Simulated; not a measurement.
# Tb2Si4Ag4, PBE +U: a self-consistent calculation at fixed positions

Program: an electronic-structure code (development build), plane waves with its own PAW datasets. The cell matches entry 1509718 of the Crystallography Open Database, at 0.989 times its volume per atom.

## Input

Lengths are in Å, energies in eV and positions fractional. Keys for the starting density, mixing and convergence are left out.

```yaml
crystal:
  lattice:
    - [-4.11390379, 4.11390379, 10.68092867]
    - [2.05695189, -2.05695189, 5.34046433]
    - [2.05695189, 2.05695189, -5.34046433]
  atoms:
    - { symbol: Tb, position: [0.0, 0.0, 0.0], spin: 6.0 }
    - { symbol: Tb, position: [0.5, 0.0, 0.0], spin: -6.0 }
    - { symbol: Si, position: [0.19815, 0.3963, 0.0] }
    - { symbol: Si, position: [0.69815, 0.3963, 0.0] }
    - { symbol: Si, position: [0.30185, 0.6037, 0.0] }
    - { symbol: Si, position: [0.80185, 0.6037, 0.0] }
    - { symbol: Ag, position: [0.375, 0.25, 0.5] }
    - { symbol: Ag, position: [0.875, 0.25, 0.5] }
    - { symbol: Ag, position: [0.125, 0.75, 0.5] }
    - { symbol: Ag, position: [0.625, 0.75, 0.5] }
kpoints:
  mp_grid: { grid: [3, 5, 6], shift: [0.0, 0.0, 0.5] }
magnetization:
  spin_polarized: true
scf:
  occupations: { method: gaussian, width: 0.0119 }
hamiltonian:
  pseudopotentials: { kind: paw }
  xc: pbe
  hubbard:
    projectors: all-electron-ortho-atomic
    sites: [{ species: Tb, l: f, u: 5.81, j: 0.87 }]
basis:
  ecutwfc: 420
```

## Result

- Free energy: -52796.1497 eV per cell, -5279.6150 eV per atom (its zero depends on the PAW datasets)
- Energy extrapolated to zero smearing: -52796.1495 eV per cell
- Valence electrons: 130
- k-points at the start of the run: 45
- Spin: collinear
- Total spin moment of the cell: about 0.0 μB

Electrons near each atom are the smooth valence density's integral over a sphere (radii in Å: Tb 1.40, Si 1.40, Ag 1.40). The spheres may overlap, only waves up to 11 Å⁻¹ are summed, and the values aren't ionic charges. The spin moments are the program's own, from other spheres that don't overlap.

| Atom | Electrons | Spin moment, μB |
|---|---|---|
| Tb 1 | 16.68 | 6.07 |
| Tb 2 | 16.68 | -6.07 |
| Si 3 | 3.62 | 0.00 |
| Si 4 | 3.62 | 0.00 |
| Si 5 | 3.62 | 0.00 |
| Si 6 | 3.62 | 0.00 |
| Ag 7 | 18.29 | 0.00 |
| Ag 8 | 18.29 | 0.00 |
| Ag 9 | 18.29 | 0.00 |
| Ag 10 | 18.29 | 0.00 |

Long-wave Fourier components of the smooth valence density, as its integral over the cell times exp(-iG·r), in electrons:

| h k l | d, Å | Re | Im |
|---|---|---|---|
| 2 1 -1 | 5.340 | -31.6 | 0.00 |
| 2 0 0 | 3.839 | 21.1 | 0.00 |
| 0 1 -1 | 3.839 | 21.1 | 0.00 |
| 0 1 0 | 3.839 | 21.1 | 0.00 |
| 2 0 -1 | 3.839 | 21.1 | 0.00 |
| 2 -1 0 | 2.909 | -23.1 | 0.00 |
| 0 0 1 | 2.909 | -23.1 | 0.00 |
| 4 1 -1 | 2.692 | 21.9 | 0.00 |
| 2 2 -1 | 2.692 | 21.9 | 0.00 |
| 4 1 -2 | 2.692 | 21.9 | 0.00 |
| 2 2 -2 | 2.692 | 21.9 | 0.00 |
| 4 2 -2 | 2.670 | 64.2 | 0.00 |
| 4 0 -1 | 2.555 | 64.6 | 0.00 |
| 2 1 0 | 2.555 | 64.7 | 0.00 |

This state isn't known to be the ground state. An open f shell has many self-consistent states, and a run often ends in a higher one.
